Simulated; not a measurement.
# Ca2Pd2Sb8, r2SCAN: a self-consistent calculation at fixed positions

Program: an electronic-structure code (development build), plane waves with its own PAW datasets. The cell is a known structure type with other elements put in, at an estimated volume. It was generated, and needn't be a real material.

## Input

Lengths are in Å, energies in eV and positions fractional. Keys for the starting density, mixing and convergence are left out.

```yaml
crystal:
  lattice:
    - [0.0, 6.634722, 0.0]
    - [6.634722, 0.0, 0.0]
    - [3.317361, 3.317361, -6.366964]
  atoms:
    - { symbol: Ca, position: [0.25, 0.25, 0.5] }
    - { symbol: Ca, position: [0.75, 0.75, 0.5] }
    - { symbol: Pd, position: [0.5, 0.0, 0.0] }
    - { symbol: Pd, position: [0.0, 0.5, 0.0] }
    - { symbol: Sb, position: [0.8038, 0.3038, 0.7438] }
    - { symbol: Sb, position: [0.3038, 0.4524, 0.7438] }
    - { symbol: Sb, position: [0.4524, 0.9524, 0.7438] }
    - { symbol: Sb, position: [0.9524, 0.8038, 0.7438] }
    - { symbol: Sb, position: [0.6962, 0.5476, 0.2562] }
    - { symbol: Sb, position: [0.1962, 0.6962, 0.2562] }
    - { symbol: Sb, position: [0.0476, 0.1962, 0.2562] }
    - { symbol: Sb, position: [0.5476, 0.0476, 0.2562] }
kpoints:
  mp_grid: { grid: [3, 3, 3], shift: [0.0, 0.0, 0.0] }
magnetization:
  spin_polarized: false
scf:
  occupations: { method: fermi_dirac, width: 0.0576 }
  lower_state_search: "off"
hamiltonian:
  pseudopotentials: { kind: paw }
  xc: r2scan
basis:
  ecutwfc: 500
```

## Result

- Free energy: -69602.3708 eV per cell, -5800.1976 eV per atom (its zero depends on the PAW datasets)
- Energy extrapolated to zero smearing: -69602.3264 eV per cell
- Valence electrons: 176
- k-points at the start of the run: 6
- Spin: not polarised

Electrons near each atom are the smooth valence density's integral over a sphere (radii in Å: Ca 1.40, Pd 1.40, Sb 1.40). The spheres may overlap, only waves up to 11 Å⁻¹ are summed, and the values aren't ionic charges.

| Atom | Electrons |
|---|---|
| Ca 1 | 8.87 |
| Ca 2 | 8.87 |
| Pd 3 | 18.20 |
| Pd 4 | 18.20 |
| Sb 5 | 13.30 |
| Sb 6 | 13.30 |
| Sb 7 | 13.30 |
| Sb 8 | 13.30 |
| Sb 9 | 13.30 |
| Sb 10 | 13.30 |
| Sb 11 | 13.30 |
| Sb 12 | 13.30 |

Long-wave Fourier components of the smooth valence density, as its integral over the cell times exp(-iG·r), in electrons:

| h k l | d, Å | Re | Im |
|---|---|---|---|
| 0 0 1 | 6.367 | 11.3 | 0.00 |
| 1 1 1 | 4.691 | -33.5 | 0.00 |
| 1 -1 0 | 4.691 | -33.5 | 0.00 |
| 1 1 0 | 3.777 | -39.9 | 0.00 |
| 1 1 2 | 3.777 | -39.9 | 0.00 |
| 1 -1 1 | 3.777 | -39.9 | 0.00 |
| 1 -1 -1 | 3.777 | -39.9 | 0.00 |
| 0 2 1 | 3.317 | -8.22 | 0.00 |
| 2 0 1 | 3.317 | -8.22 | 0.00 |
| 0 0 2 | 3.183 | -37.9 | 0.00 |
| 0 2 0 | 2.942 | 13.8 | 0.00 |
| 0 2 2 | 2.942 | 13.8 | 0.00 |
| 2 0 0 | 2.942 | 13.8 | 0.00 |
| 2 0 2 | 2.942 | 13.8 | 0.00 |

This state isn't known to be the ground state.
